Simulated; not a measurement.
# Bi2Ba3Cl2O5, r2SCAN: a self-consistent calculation at fixed positions

Program: an electronic-structure code (development build), plane waves with its own PAW datasets. The cell is a known structure type with other elements put in, then strained and with its atoms displaced. It was generated, and needn't be a real material.

## Input

Lengths are in Å, energies in eV and positions fractional. Keys for the starting density, mixing and convergence are left out.

```yaml
crystal:
  lattice:
    - [-0.013676, 4.368599, -0.017582]
    - [4.305963, -0.013676, 0.01366]
    - [2.106315, 2.228728, -12.481543]
  atoms:
    - { symbol: Bi, position: [0.582293, 0.566908, 0.830973] }
    - { symbol: Bi, position: [0.41596, 0.410176, 0.169665] }
    - { symbol: Ba, position: [0.986916, 0.029311, 0.004822] }
    - { symbol: Ba, position: [0.161471, 0.174881, 0.669873] }
    - { symbol: Ba, position: [0.825442, 0.848114, 0.326635] }
    - { symbol: Cl, position: [0.691845, 0.702277, 0.583822] }
    - { symbol: Cl, position: [0.281434, 0.282802, 0.422468] }
    - { symbol: O, position: [0.510568, 0.500787, 0.998188] }
    - { symbol: O, position: [0.615482, 0.104639, 0.819294] }
    - { symbol: O, position: [0.081003, 0.59438, 0.82038] }
    - { symbol: O, position: [0.413863, 0.913538, 0.180464] }
    - { symbol: O, position: [0.892657, 0.417622, 0.178251] }
kpoints:
  mp_grid: { grid: [4, 4, 2], shift: [0.5, 0.5, 0.0] }
magnetization:
  spin_polarized: false
scf:
  occupations: { method: gaussian, width: 0.0208 }
  lower_state_search: "off"
hamiltonian:
  pseudopotentials: { kind: paw }
  xc: r2scan
basis:
  ecutwfc: 500
```

## Result

- Free energy: -47737.7940 eV per cell, -3978.1495 eV per atom (its zero depends on the PAW datasets)
- Energy extrapolated to zero smearing: -47737.7940 eV per cell
- Valence electrons: 104
- k-points at the start of the run: 16
- Spin: not polarised

Electrons near each atom are the smooth valence density's integral over a sphere (radii in Å: Bi 1.40, Ba 1.40, Cl 1.28, O 0.95). The spheres may overlap, only waves up to 11 Å⁻¹ are summed, and the values aren't ionic charges.

| Atom | Electrons |
|---|---|
| Bi 1 | 13.16 |
| Bi 2 | 13.11 |
| Ba 3 | 7.31 |
| Ba 4 | 7.36 |
| Ba 5 | 7.35 |
| Cl 6 | 6.27 |
| Cl 7 | 6.27 |
| O 8 | 5.73 |
| O 9 | 5.75 |
| O 10 | 5.71 |
| O 11 | 5.74 |
| O 12 | 5.73 |

Long-wave Fourier components of the smooth valence density, as its integral over the cell times exp(-iG·r), in electrons:

| h k l | d, Å | Re | Im |
|---|---|---|---|
| 0 0 1 | 12.479 | 18.7 | -0.04 |
| 0 0 2 | 6.239 | -16.7 | -0.76 |
| 1 0 1 | 4.309 | -14.3 | 2.35 |
| 1 0 0 | 4.297 | -15.0 | 2.20 |
| 0 1 0 | 4.248 | -15.3 | -2.97 |
| 0 1 1 | 4.239 | -14.2 | -3.02 |
| 0 0 3 | 4.160 | -20.5 | 0.04 |
| 1 0 2 | 3.881 | -3.33 | -0.13 |
| 1 0 -1 | 3.855 | -2.60 | 1.06 |
| 0 1 -1 | 3.834 | -4.45 | 0.61 |
| 0 1 2 | 3.814 | -2.24 | -0.63 |
| 1 0 3 | 3.301 | 10.3 | -1.49 |
| 1 0 -2 | 3.274 | 10.4 | -1.24 |
| 0 1 -2 | 3.271 | 9.64 | -0.11 |

This state isn't known to be the ground state.
